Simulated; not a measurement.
# F6NaBiCs2, a composed functional: a self-consistent calculation at fixed positions

Program: an electronic-structure code (development build), plane waves with its own PAW datasets. The cell is strained, with displaced atoms. It was generated, and needn't be a real material.

## Input

Lengths are in Å, energies in eV and positions fractional. Keys for the starting density, mixing and convergence are left out.

```yaml
crystal:
  lattice:
    - [-0.0229, 4.51425, 4.508755]
    - [4.48792, -0.022568, 4.508424]
    - [4.463521, 4.48952, 0.001831]
  atoms:
    - { symbol: F, position: [0.753674, 0.241755, 0.273309] }
    - { symbol: F, position: [0.22491, 0.747547, 0.204218] }
    - { symbol: F, position: [0.250139, 0.723408, 0.773013] }
    - { symbol: F, position: [0.773269, 0.232333, 0.764428] }
    - { symbol: F, position: [0.222823, 0.267788, 0.751653] }
    - { symbol: F, position: [0.781655, 0.758677, 0.201956] }
    - { symbol: Na, position: [0.457956, 0.503217, 0.519414] }
    - { symbol: Bi, position: [0.978456, 0.009521, 0.010201] }
    - { symbol: Cs, position: [0.272474, 0.249175, 0.240174] }
    - { symbol: Cs, position: [0.723403, 0.754902, 0.744488] }
kpoints:
  mp_grid: { grid: [4, 4, 4], shift: [0.5, 0.0, 0.5] }
magnetization:
  spin_polarized: false
scf:
  occupations: { method: fermi_dirac, width: 0.0414 }
  lower_state_search: "off"
hamiltonian:
  pseudopotentials: { kind: paw }
  xc: { exchange: rpw86, correlation: pbe }
basis:
  ecutwfc: 420
```

## Result

- Free energy: -30328.6558 eV per cell, -3032.8656 eV per atom (its zero depends on the PAW datasets)
- Energy extrapolated to zero smearing: -30328.6558 eV per cell
- Valence electrons: 84
- k-points at the start of the run: 32
- Spin: not polarised

Electrons near each atom are the smooth valence density's integral over a sphere (radii in Å: F 0.96, Na 1.40, Bi 1.40, Cs 1.40). The spheres may overlap, only waves up to 11 Å⁻¹ are summed, and the values aren't ionic charges.

| Atom | Electrons |
|---|---|
| F 1 | 6.70 |
| F 2 | 6.76 |
| F 3 | 6.70 |
| F 4 | 6.75 |
| F 5 | 6.71 |
| F 6 | 6.74 |
| Na 7 | 8.46 |
| Bi 8 | 13.05 |
| Cs 9 | 6.69 |
| Cs 10 | 6.68 |

Long-wave Fourier components of the smooth valence density, as its integral over the cell times exp(-iG·r), in electrons:

| h k l | d, Å | Re | Im |
|---|---|---|---|
| 1 0 0 | 5.218 | 6.53 | -0.60 |
| 0 1 0 | 5.217 | 3.29 | -0.61 |
| 1 1 1 | 5.182 | 7.94 | -0.11 |
| 0 0 1 | 5.179 | 8.27 | 0.86 |
| 1 0 1 | 4.513 | 21.1 | -0.40 |
| 1 1 0 | 4.508 | 20.4 | 5.97 |
| 0 1 1 | 4.487 | 19.8 | 0.52 |
| 1 -1 0 | 3.199 | 10.0 | 6.54 |
| 2 1 1 | 3.190 | 11.0 | 1.31 |
| 0 1 -1 | 3.188 | 10.8 | 6.16 |
| 1 2 1 | 3.181 | 9.78 | 2.73 |
| 1 0 -1 | 3.179 | 10.4 | 3.11 |
| 1 1 2 | 3.165 | 11.8 | 1.89 |
| 2 0 1 | 2.728 | -0.01 | -1.33 |

This state isn't known to be the ground state.
